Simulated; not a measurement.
# B2O6Ba2Na2, r2SCAN: a self-consistent calculation at fixed positions

Program: an electronic-structure code (development build), plane waves with its own PAW datasets. The cell is disordered. It was generated, and needn't be a real material.

## Input

Lengths are in Å, energies in eV and positions fractional. Keys for the starting density, mixing and convergence are left out.

```yaml
crystal:
  lattice:
    - [4.795353, 0.854202, 0.266265]
    - [-0.234465, 6.578617, 0.932003]
    - [-0.557209, 0.148316, 5.590725]
  atoms:
    - { symbol: B, position: [0.295541, 0.284714, 0.454375] }
    - { symbol: B, position: [0.731134, 0.841893, 0.756609] }
    - { symbol: O, position: [0.500441, 0.491641, 0.443373] }
    - { symbol: O, position: [0.631709, 0.358076, 0.126277] }
    - { symbol: Ba, position: [0.212458, 0.888073, 0.540332] }
    - { symbol: Ba, position: [0.116103, 0.597288, 0.086182] }
    - { symbol: O, position: [0.64353, 0.168755, 0.375239] }
    - { symbol: O, position: [0.83587, 0.374193, 0.366983] }
    - { symbol: O, position: [0.910471, 0.042665, 0.11672] }
    - { symbol: O, position: [0.709718, 0.876658, 0.377612] }
    - { symbol: Na, position: [0.778763, 0.280215, 0.762974] }
    - { symbol: Na, position: [0.405397, 0.039595, 0.023041] }
kpoints:
  mp_grid: { grid: [4, 3, 3], shift: [0.0, 0.5, 0.0] }
magnetization:
  spin_polarized: false
scf:
  occupations: { method: fermi_dirac }
  lower_state_search: "off"
hamiltonian:
  pseudopotentials: { kind: paw }
  xc: r2scan
basis:
  ecutwfc: 500
```

## Result

- Free energy: -18610.7209 eV per cell, -1550.8934 eV per atom (its zero depends on the PAW datasets)
- Energy extrapolated to zero smearing: -18610.6240 eV per cell
- Valence electrons: 80
- k-points at the start of the run: 19
- Spin: not polarised

Electrons near each atom are the smooth valence density's integral over a sphere (radii in Å: B 1.15, O 0.95, Ba 1.40, Na 1.40). The spheres may overlap, only waves up to 11 Å⁻¹ are summed, and the values aren't ionic charges.

| Atom | Electrons |
|---|---|
| B 1 | 2.44 |
| B 2 | 2.27 |
| O 3 | 5.55 |
| O 4 | 5.52 |
| Ba 5 | 7.52 |
| Ba 6 | 7.46 |
| O 7 | 5.44 |
| O 8 | 5.48 |
| O 9 | 5.47 |
| O 10 | 5.45 |
| Na 11 | 8.49 |
| Na 12 | 8.39 |

Long-wave Fourier components of the smooth valence density, as its integral over the cell times exp(-iG·r), in electrons:

| h k l | d, Å | Re | Im |
|---|---|---|---|
| 0 1 0 | 6.473 | 6.08 | -12.2 |
| 0 0 1 | 5.528 | -3.08 | -14.7 |
| 1 0 0 | 4.816 | -5.94 | 14.0 |
| 0 1 1 | 4.627 | 1.96 | -0.47 |
| 1 1 0 | 4.187 | 13.8 | 3.01 |
| 0 1 -1 | 3.879 | 5.75 | -2.83 |
| 1 0 -1 | 3.754 | 0.44 | -6.94 |
| 1 -1 0 | 3.605 | -14.7 | -6.87 |
| 1 0 1 | 3.520 | 6.27 | -1.45 |
| 1 1 1 | 3.435 | 1.45 | 2.73 |
| 1 1 -1 | 3.248 | -12.0 | 1.30 |
| 1 -1 -1 | 3.246 | -6.21 | -0.80 |
| 0 2 0 | 3.237 | 5.17 | 9.10 |
| 0 2 1 | 3.037 | 5.34 | -22.0 |

This state isn't known to be the ground state.
